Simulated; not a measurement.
# VF3K, r2SCAN with spin-orbit coupling: a self-consistent calculation at fixed positions

Program: an electronic-structure code (development build), plane waves with its own PAW datasets. The cell is strained, with displaced atoms. It was generated, and needn't be a real material.

## Input

Lengths are in Å, energies in eV and positions fractional. Keys for the starting density, mixing and convergence are left out.

```yaml
crystal:
  lattice:
    - [4.157323, 0.000358, 0.021282]
    - [0.000358, 4.095846, -0.014235]
    - [0.021282, -0.014235, 4.145679]
  atoms:
    - { symbol: V, position: [0.470262, 0.506333, 0.537516], spin: 2, spin_axis: [0.00513, -0.00343, 0.99998] }
    - { symbol: F, position: [0.546589, 0.561224, 0.001647] }
    - { symbol: F, position: [0.966596, 0.480739, 0.506064] }
    - { symbol: F, position: [0.514313, 0.0081, 0.477551] }
    - { symbol: K, position: [0.998751, 0.991924, 0.003602] }
kpoints:
  mp_grid: { grid: [4, 5, 4], shift: [0.5, 0.5, 0.0] }
magnetization:
  noncollinear: true
  spin_orbit: true
scf:
  occupations: { method: fermi_dirac }
hamiltonian:
  pseudopotentials: { kind: paw_fr }
  xc: r2scan
basis:
  ecutwfc: 500
```

## Result

- Free energy: -6893.6834 eV per cell, -1378.7367 eV per atom (its zero depends on the PAW datasets)
- Energy extrapolated to zero smearing: -6893.6834 eV per cell
- Valence electrons: 43
- k-points at the start of the run: 80
- Spin: spinor wavefunctions
- Total spin moment of the cell: about (0.0, 0.0, 3.0) μB

Electrons near each atom are the smooth valence density's integral over a sphere (radii in Å: V 1.40, F 0.96, K 1.40). The spheres may overlap, only waves up to 11 Å⁻¹ are summed, and the values aren't ionic charges. The spin moments are the program's own, under a smooth weight round each atom that overlaps its neighbours', so an atom can show some of a neighbour's spin and they needn't add up to the total.

| Atom | Electrons | Spin moment (x, y, z), μB |
|---|---|---|
| V 1 | 12.31 | 0.01, -0.01, 2.43 |
| F 2 | 6.77 | 0.00, 0.00, 0.22 |
| F 3 | 6.76 | 0.00, 0.00, 0.21 |
| F 4 | 6.76 | 0.00, 0.00, 0.22 |
| K 5 | 7.84 | 0.00, 0.00, 0.01 |

Long-wave Fourier components of the smooth valence density, as its integral over the cell times exp(-iG·r), in electrons:

| h k l | d, Å | Re | Im |
|---|---|---|---|
| 1 0 0 | 4.157 | -9.54 | 1.89 |
| 0 0 1 | 4.145 | -9.52 | 1.48 |
| 0 1 0 | 4.096 | -9.34 | 1.99 |
| 1 0 1 | 2.951 | 8.10 | 0.50 |
| 0 1 -1 | 2.924 | 7.94 | 5.91 |
| 1 0 -1 | 2.921 | 7.19 | 2.49 |
| 1 1 0 | 2.918 | 6.75 | -2.94 |
| 1 -1 0 | 2.917 | 7.47 | 1.88 |
| 0 1 1 | 2.904 | 7.78 | -0.05 |
| 1 -1 1 | 2.400 | 11.1 | 0.94 |
| 1 1 1 | 2.389 | 9.86 | -0.88 |
| 1 1 -1 | 2.384 | 10.1 | -4.90 |
| 1 -1 -1 | 2.372 | 11.7 | -3.01 |
| 2 0 0 | 2.079 | 20.3 | 0.96 |

This state isn't known to be the ground state.
